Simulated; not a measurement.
# Te4S2Be2, r2SCAN: a self-consistent calculation at fixed positions

Program: an electronic-structure code (development build), plane waves with its own PAW datasets. The cell is a known structure type with other elements put in, at an estimated volume, with no exact symmetry. It was generated, and needn't be a real material.

## Input

Lengths are in Å, energies in eV and positions fractional. Keys for the starting density, mixing and convergence are left out.

```yaml
crystal:
  lattice:
    - [4.04958151, 0.11344002, -0.0828044]
    - [1.68938206, -11.80656208, -0.12091987]
    - [0.08303403, -0.02696853, -4.10895295]
  atoms:
    - { symbol: Te, position: [0.961807, 0.145563, 0.777469] }
    - { symbol: Te, position: [0.090804, 0.829756, 0.254881] }
    - { symbol: Te, position: [0.588968, 0.856704, 0.815279] }
    - { symbol: Te, position: [0.405592, 0.142327, 0.233188] }
    - { symbol: S, position: [0.27777, 0.414073, 0.760499] }
    - { symbol: S, position: [0.694364, 0.605977, 0.22514] }
    - { symbol: Be, position: [0.232766, 0.627314, 0.733648] }
    - { symbol: Be, position: [0.804351, 0.346594, 0.176675] }
kpoints:
  mp_grid: { grid: [5, 2, 5], shift: [0.0, 0.5, 0.0] }
magnetization:
  spin_polarized: false
scf:
  occupations: { method: gaussian, width: 0.076 }
  lower_state_search: "off"
hamiltonian:
  pseudopotentials: { kind: paw }
  xc: r2scan
basis:
  ecutwfc: 500
```

## Result

- Free energy: -29971.7613 eV per cell, -3746.4702 eV per atom (its zero depends on the PAW datasets)
- Energy extrapolated to zero smearing: -29971.7535 eV per cell
- Valence electrons: 80
- k-points at the start of the run: 25
- Spin: not polarised

Electrons near each atom are the smooth valence density's integral over a sphere (radii in Å: Te 1.40, S 1.32, Be 1.31). The spheres may overlap, only waves up to 11 Å⁻¹ are summed, and the values aren't ionic charges.

| Atom | Electrons |
|---|---|
| Te 1 | 14.17 |
| Te 2 | 14.12 |
| Te 3 | 14.14 |
| Te 4 | 14.17 |
| S 5 | 5.05 |
| S 6 | 5.05 |
| Be 7 | 0.98 |
| Be 8 | 0.93 |

Long-wave Fourier components of the smooth valence density, as its integral over the cell times exp(-iG·r), in electrons:

| h k l | d, Å | Re | Im |
|---|---|---|---|
| 0 1 0 | 11.848 | 24.1 | 1.75 |
| 0 2 0 | 5.924 | -13.6 | -2.22 |
| 0 0 1 | 4.106 | 8.68 | -0.90 |
| 1 0 0 | 4.023 | -0.20 | -4.03 |
| 0 3 0 | 3.949 | -39.3 | -5.33 |
| 1 1 0 | 3.948 | -4.41 | -2.17 |
| 0 1 1 | 3.898 | 8.78 | 0.97 |
| 0 1 -1 | 3.862 | -1.34 | 0.28 |
| 1 -1 0 | 3.684 | 5.76 | 0.19 |
| 1 2 0 | 3.518 | -3.07 | -0.44 |
| 0 2 1 | 3.399 | -7.09 | 4.89 |
| 0 2 -1 | 3.351 | 4.37 | -2.93 |
| 1 -2 0 | 3.165 | -4.43 | 3.17 |
| 1 3 0 | 2.993 | -10.9 | -0.25 |

This state isn't known to be the ground state.
